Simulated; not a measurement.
# Mg2Nd2, PBE: a self-consistent calculation at fixed positions

Program: an electronic-structure code (development build), plane waves with its own PAW datasets. The cell is disordered. It was generated, and needn't be a real material.

## Input

Lengths are in Å, energies in eV and positions fractional. Keys for the starting density, mixing and convergence are left out.

```yaml
crystal:
  lattice:
    - [5.05255, -0.622357, 0.4316]
    - [-0.914083, 5.018638, 1.073479]
    - [-0.957268, 0.427753, 5.187005]
  atoms:
    - { symbol: Mg, position: [0.442181, 0.246838, 0.176971] }
    - { symbol: Mg, position: [0.297833, 0.962933, 0.795807] }
    - { symbol: Nd, position: [0.344992, 0.559102, 0.555934] }
    - { symbol: Nd, position: [0.83419, 0.905252, 0.106277] }
kpoints:
  mp_grid: { grid: [4, 4, 4], shift: [0.0, 0.5, 0.5] }
magnetization:
  spin_polarized: false
scf:
  occupations: { method: fermi_dirac }
  lower_state_search: "off"
hamiltonian:
  pseudopotentials: { kind: paw }
  xc: pbe
basis:
  ecutwfc: 420
```

## Result

- Free energy: -18503.8939 eV per cell, -4625.9735 eV per atom (its zero depends on the PAW datasets)
- Energy extrapolated to zero smearing: -18503.2162 eV per cell
- Valence electrons: 48
- k-points at the start of the run: 32
- Spin: not polarised

Electrons near each atom are the smooth valence density's integral over a sphere (radii in Å: Mg 1.40, Nd 1.40). The spheres may overlap, only waves up to 11 Å⁻¹ are summed, and the values aren't ionic charges.

| Atom | Electrons |
|---|---|
| Mg 1 | 9.02 |
| Mg 2 | 9.13 |
| Nd 3 | 11.59 |
| Nd 4 | 11.57 |

Long-wave Fourier components of the smooth valence density, as the integral over the cell of the density times exp(-iG·r), in electrons:

| h k l | d, Å | Re | Im |
|---|---|---|---|
| 0 0 1 | 5.027 | 4.69 | -2.26 |
| 1 0 0 | 4.913 | -11.1 | -10.9 |
| 0 1 0 | 4.791 | 7.40 | 2.68 |
| 0 1 1 | 4.130 | 8.94 | -2.21 |
| 1 -1 0 | 3.972 | 8.40 | -2.13 |
| 1 -1 -1 | 3.614 | 4.64 | 0.25 |
| 1 0 -1 | 3.555 | -7.51 | 7.76 |
| 1 0 1 | 3.474 | 14.1 | 8.23 |
| 1 1 0 | 3.063 | 1.97 | 9.83 |
| 0 1 -1 | 3.048 | 18.5 | -2.95 |
| 1 1 1 | 2.846 | 8.41 | 6.22 |
| 1 -1 1 | 2.781 | 2.53 | -16.2 |
| 0 1 2 | 2.558 | -9.93 | 7.05 |
| 0 0 2 | 2.514 | -4.21 | -9.95 |

This state isn't known to be the ground state. Spin polarisation was switched off, and a magnetic state may lie much lower.
